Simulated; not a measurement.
# Ce2Si2O8, PBE: a self-consistent calculation at fixed positions

Program: an electronic-structure code (development build), plane waves with its own PAW datasets. The cell is strained, with displaced atoms. It was generated, and needn't be a real material.

## Input

Lengths are in Å, energies in eV and positions fractional. Keys for the starting density, mixing and convergence are left out.

```yaml
crystal:
  lattice:
    - [-3.380287, 3.393545, 3.010876]
    - [3.367028, -3.384068, 2.985347]
    - [3.380112, 3.383893, -3.000235]
  atoms:
    - { symbol: Ce, position: [0.8852, 0.106667, 0.734] }
    - { symbol: Ce, position: [0.126543, 0.854949, 0.24653] }
    - { symbol: Si, position: [0.372296, 0.628476, 0.773553] }
    - { symbol: Si, position: [0.639654, 0.380013, 0.265661] }
    - { symbol: O, position: [0.257801, 0.209879, 0.081608] }
    - { symbol: O, position: [0.214474, 0.622798, 0.929671] }
    - { symbol: O, position: [0.613914, 0.201282, 0.413259] }
    - { symbol: O, position: [0.202505, 0.261239, 0.570273] }
    - { symbol: O, position: [0.732036, 0.799606, 0.926527] }
    - { symbol: O, position: [0.831637, 0.743666, 0.451536] }
    - { symbol: O, position: [0.384209, 0.805856, 0.563391] }
    - { symbol: O, position: [0.791761, 0.381691, 0.078983] }
kpoints:
  mp_grid: { grid: [4, 4, 4], shift: [0.0, 0.0, 0.0] }
magnetization:
  spin_polarized: false
scf:
  occupations: { method: fermi_dirac }
  lower_state_search: "off"
hamiltonian:
  pseudopotentials: { kind: paw }
  xc: pbe
basis:
  ecutwfc: 420
```

## Result

- Free energy: -18975.3420 eV per cell, -1581.2785 eV per atom (its zero depends on the PAW datasets)
- Energy extrapolated to zero smearing: -18975.3420 eV per cell
- Valence electrons: 80
- k-points at the start of the run: 36
- Spin: not polarised

Electrons near each atom are the smooth valence density's integral over a sphere (radii in Å: Ce 1.40, Si 1.40, O 0.95). The spheres may overlap, only waves up to 11 Å⁻¹ are summed, and the values aren't ionic charges.

| Atom | Electrons |
|---|---|
| Ce 1 | 9.76 |
| Ce 2 | 9.72 |
| Si 3 | 7.81 |
| Si 4 | 8.18 |
| O 5 | 5.82 |
| O 6 | 6.07 |
| O 7 | 6.01 |
| O 8 | 5.86 |
| O 9 | 5.88 |
| O 10 | 5.95 |
| O 11 | 5.83 |
| O 12 | 5.95 |

Long-wave Fourier components of the smooth valence density, as its integral over the cell times exp(-iG·r), in electrons:

| h k l | d, Å | Re | Im |
|---|---|---|---|
| 1 -1 0 | 4.782 | 1.41 | -0.54 |
| 0 0 1 | 4.782 | -0.94 | -0.59 |
| 1 0 0 | 4.498 | 5.97 | -0.87 |
| 1 0 -1 | 4.492 | 4.95 | -0.93 |
| 0 1 -1 | 4.484 | -6.17 | -0.77 |
| 0 1 0 | 4.472 | 5.56 | 1.18 |
| 1 -1 1 | 3.389 | -20.9 | 4.10 |
| 1 -1 -1 | 3.373 | 20.9 | -1.67 |
| 1 1 -1 | 2.998 | -0.03 | 0.00 |
| 2 -1 0 | 2.708 | 9.91 | -0.42 |
| 1 0 1 | 2.704 | 4.55 | 0.05 |
| 2 -1 -1 | 2.703 | -3.30 | -0.09 |
| 0 1 -2 | 2.702 | 5.78 | 2.00 |
| 1 0 -2 | 2.700 | 4.61 | 1.63 |

This state isn't known to be the ground state.
